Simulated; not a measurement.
# Al4O8H4, LDA: a self-consistent calculation at fixed positions

Program: an electronic-structure code (development build), plane waves with its own PAW datasets. The cell is strained, with displaced atoms. It was generated, and needn't be a real material.

## Input

Lengths are in Å, energies in eV and positions fractional. Keys for the starting density, mixing and convergence are left out.

```yaml
crystal:
  lattice:
    - [4.501842, 0.009881, 0.020095]
    - [0.021088, 9.856333, -0.027398]
    - [0.01297, -0.008287, 2.898006]
  atoms:
    - { symbol: Al, position: [0.963711, 0.147748, 0.751147] }
    - { symbol: Al, position: [0.03413, 0.856652, 0.248515] }
    - { symbol: Al, position: [0.467754, 0.354597, 0.256011] }
    - { symbol: Al, position: [0.532416, 0.646586, 0.755078] }
    - { symbol: O, position: [0.272812, 0.801429, 0.750597] }
    - { symbol: O, position: [0.73076, 0.200872, 0.249823] }
    - { symbol: O, position: [0.771688, 0.70061, 0.248725] }
    - { symbol: O, position: [0.230082, 0.298528, 0.73833] }
    - { symbol: O, position: [0.791804, 0.947973, 0.746906] }
    - { symbol: O, position: [0.207782, 0.052892, 0.247138] }
    - { symbol: O, position: [0.290797, 0.556007, 0.258653] }
    - { symbol: O, position: [0.709552, 0.447377, 0.752284] }
    - { symbol: H, position: [6.9e-05, 0.002279, 0.986733] }
    - { symbol: H, position: [0.998046, 0.997903, 0.507018] }
    - { symbol: H, position: [0.500819, 0.497546, 0.995817] }
    - { symbol: H, position: [0.502232, 0.499818, 0.496722] }
kpoints:
  mp_grid: { grid: [4, 2, 6], shift: [0.0, 0.0, 0.0] }
magnetization:
  spin_polarized: false
scf:
  occupations: { method: fermi_dirac }
  lower_state_search: "off"
hamiltonian:
  pseudopotentials: { kind: paw }
  xc: lda
basis:
  ecutwfc: 420
```

## Result

- Free energy: -6560.1205 eV per cell, -410.0075 eV per atom (its zero depends on the PAW datasets)
- Energy extrapolated to zero smearing: -6560.1205 eV per cell
- Valence electrons: 64
- k-points at the start of the run: 28
- Spin: not polarised

Electrons near each atom are the smooth valence density's integral over a sphere (radii in Å: Al 1.40, O 0.95, H 0.66). The spheres may overlap, only waves up to 11 Å⁻¹ are summed, and the values aren't ionic charges.

| Atom | Electrons |
|---|---|
| Al 1 | 3.72 |
| Al 2 | 3.67 |
| Al 3 | 3.67 |
| Al 4 | 3.66 |
| O 5 | 5.78 |
| O 6 | 5.80 |
| O 7 | 5.77 |
| O 8 | 5.78 |
| O 9 | 5.73 |
| O 10 | 5.71 |
| O 11 | 5.70 |
| O 12 | 5.72 |
| H 13 | 0.87 |
| H 14 | 0.88 |
| H 15 | 0.86 |
| H 16 | 0.86 |

Long-wave Fourier components of the smooth valence density, as its integral over the cell times exp(-iG·r), in electrons:

| h k l | d, Å | Re | Im |
|---|---|---|---|
| 0 1 0 | 9.856 | 0.15 | 0.02 |
| 0 2 0 | 4.928 | 0.36 | -0.11 |
| 1 0 0 | 4.502 | 0.07 | 0.03 |
| 1 1 0 | 4.102 | 9.40 | -0.23 |
| 1 -1 0 | 4.088 | 9.16 | -0.02 |
| 1 2 0 | 3.331 | 0.73 | -0.01 |
| 1 -2 0 | 3.317 | -0.51 | 0.19 |
| 0 3 0 | 3.285 | 0.14 | 0.35 |
| 0 0 1 | 2.898 | -0.45 | 0.05 |
| 0 1 -1 | 2.784 | 0.16 | 0.09 |
| 0 1 1 | 2.776 | 0.34 | 0.31 |
| 1 3 0 | 2.659 | 5.43 | -0.02 |
| 1 -3 0 | 2.648 | 4.78 | -0.03 |
| 0 2 -1 | 2.504 | 18.4 | -0.36 |

This state isn't known to be the ground state.
